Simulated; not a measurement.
# Dy2N2, a composed functional: a self-consistent calculation at fixed positions

Program: an electronic-structure code (development build), plane waves with its own PAW datasets. The cell is strained, with displaced atoms. It was generated, and needn't be a real material.

## Input

Lengths are in Å, energies in eV and positions fractional. Keys for the starting density, mixing and convergence are left out.

```yaml
crystal:
  lattice:
    - [-2.463853, -0.084618, 2.475678]
    - [2.409924, 0.000321, 2.421749]
    - [0.084939, 4.909371, -0.084297]
  atoms:
    - { symbol: Dy, position: [0.021773, 0.987609, 0.998573] }
    - { symbol: Dy, position: [0.496522, 0.496194, 0.509632] }
    - { symbol: "N", position: [0.99437, 0.985967, 0.509333] }
    - { symbol: "N", position: [0.51381, 0.515374, 0.003306] }
kpoints:
  mp_grid: { grid: [5, 5, 4], shift: [0.0, 0.0, 0.5] }
magnetization:
  spin_polarized: false
scf:
  occupations: { method: fermi_dirac, width: 0.0417 }
  lower_state_search: "off"
hamiltonian:
  pseudopotentials: { kind: paw }
  xc: { exchange: { pbe: 0.48, rpw86: 0.52 }, correlation: pbesol }
basis:
  ecutwfc: 420
```

## Result

- Free energy: -22077.2133 eV per cell, -5519.3033 eV per atom (its zero depends on the PAW datasets)
- Energy extrapolated to zero smearing: -22077.0848 eV per cell
- Valence electrons: 50
- k-points at the start of the run: 50
- Spin: not polarised

Electrons near each atom are the smooth valence density's integral over a sphere (radii in Å: Dy 1.40, N 1.02). The spheres may overlap, only waves up to 11 Å⁻¹ are summed, and the values aren't ionic charges.

| Atom | Electrons |
|---|---|
| Dy 1 | 18.04 |
| Dy 2 | 18.03 |
| N 3 | 4.80 |
| N 4 | 4.80 |

Long-wave Fourier components of the smooth valence density, as its integral over the cell times exp(-iG·r), in electrons:

| h k l | d, Å | Re | Im |
|---|---|---|---|
| 0 0 1 | 4.905 | 0.04 | 1.32 |
| 1 0 0 | 3.490 | -0.12 | -1.73 |
| 0 1 0 | 3.417 | -0.03 | 1.47 |
| 1 0 -1 | 2.911 | 17.7 | -0.88 |
| 0 1 1 | 2.804 | 17.4 | 0.90 |
| 0 1 -1 | 2.803 | 17.4 | 1.61 |
| 1 0 1 | 2.780 | 17.3 | -1.56 |
| 0 0 2 | 2.453 | 27.1 | -1.56 |
| 1 1 0 | 2.447 | 27.0 | -0.31 |
| 1 -1 0 | 2.435 | 26.8 | -2.40 |
| 1 1 -1 | 2.220 | 0.04 | -2.55 |
| 1 -1 -1 | 2.212 | -0.23 | -2.63 |
| 1 1 1 | 2.161 | -0.06 | -0.98 |
| 1 -1 1 | 2.152 | -0.17 | -1.08 |

A later search on this cell and these settings reached a state 1.7 meV per atom lower, so the state above isn't the ground state.
